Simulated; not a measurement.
# Cu2La2Se2O2, PBE with spin-orbit coupling: a self-consistent calculation at fixed positions

Program: an electronic-structure code (development build), plane waves with its own PAW datasets. The cell is strained, with displaced atoms. It was generated, and needn't be a real material.

## Input

Lengths are in Å, energies in eV and positions fractional. Keys for the starting density, mixing and convergence are left out.

```yaml
crystal:
  lattice:
    - [4.154038, 0.049904, 0.089629]
    - [0.049904, 4.116759, 0.071664]
    - [0.193876, 0.155015, 9.163118]
  atoms:
    - { symbol: Cu, position: [0.224671, 0.765141, 0.453015] }
    - { symbol: Cu, position: [0.695503, 0.222228, 0.499244] }
    - { symbol: La, position: [0.296565, 0.260575, 0.157102] }
    - { symbol: La, position: [0.77372, 0.74405, 0.855656] }
    - { symbol: Se, position: [0.232177, 0.241724, 0.691303] }
    - { symbol: Se, position: [0.734877, 0.76381, 0.316463] }
    - { symbol: O, position: [0.296002, 0.767372, 0.982768] }
    - { symbol: O, position: [0.762527, 0.27062, 0.993968] }
kpoints:
  mp_grid: { grid: [4, 5, 2], shift: [0.5, 0.5, 0.5] }
magnetization:
  noncollinear: true
  spin_orbit: true
scf:
  occupations: { method: gaussian, width: 0.2959 }
hamiltonian:
  pseudopotentials: { kind: paw_fr }
  xc: pbe
basis:
  ecutwfc: 420
```

## Result

- Free energy: -37844.9644 eV per cell, -4730.6206 eV per atom (its zero depends on the PAW datasets)
- Energy extrapolated to zero smearing: -37844.9644 eV per cell
- Valence electrons: 104
- k-points at the start of the run: 20
- Spin: spinor wavefunctions, with every site's spin moment under 0.01 μB

Electrons near each atom are the smooth valence density's integral over a sphere (radii in Å: Cu 1.40, La 1.40, Se 1.40, O 0.95). The spheres may overlap, only waves up to 11 Å⁻¹ are summed, and the values aren't ionic charges.

| Atom | Electrons |
|---|---|
| Cu 1 | 18.38 |
| Cu 2 | 18.29 |
| La 3 | 8.14 |
| La 4 | 8.28 |
| Se 5 | 14.99 |
| Se 6 | 15.17 |
| O 7 | 5.64 |
| O 8 | 5.64 |

Long-wave Fourier components of the smooth valence density, as its integral over the cell times exp(-iG·r), in electrons:

| h k l | d, Å | Re | Im |
|---|---|---|---|
| 0 0 1 | 9.153 | -24.6 | -4.64 |
| 0 0 2 | 4.576 | 18.3 | 12.3 |
| 1 0 0 | 4.150 | -4.65 | -0.35 |
| 0 1 0 | 4.114 | 5.45 | 0.16 |
| 1 0 1 | 3.841 | 11.3 | 3.82 |
| 0 1 1 | 3.800 | 12.6 | -0.26 |
| 1 0 -1 | 3.721 | -8.38 | -3.28 |
| 0 1 -1 | 3.706 | -23.2 | 1.05 |
| 1 0 2 | 3.141 | -19.0 | 4.58 |
| 0 1 2 | 3.112 | -29.8 | 0.27 |
| 0 0 3 | 3.051 | -2.48 | -10.2 |
| 1 0 -2 | 3.012 | 10.5 | 2.28 |
| 0 1 -2 | 3.010 | 34.3 | -2.34 |
| 1 1 0 | 2.956 | 6.59 | 5.38 |

This state isn't known to be the ground state.
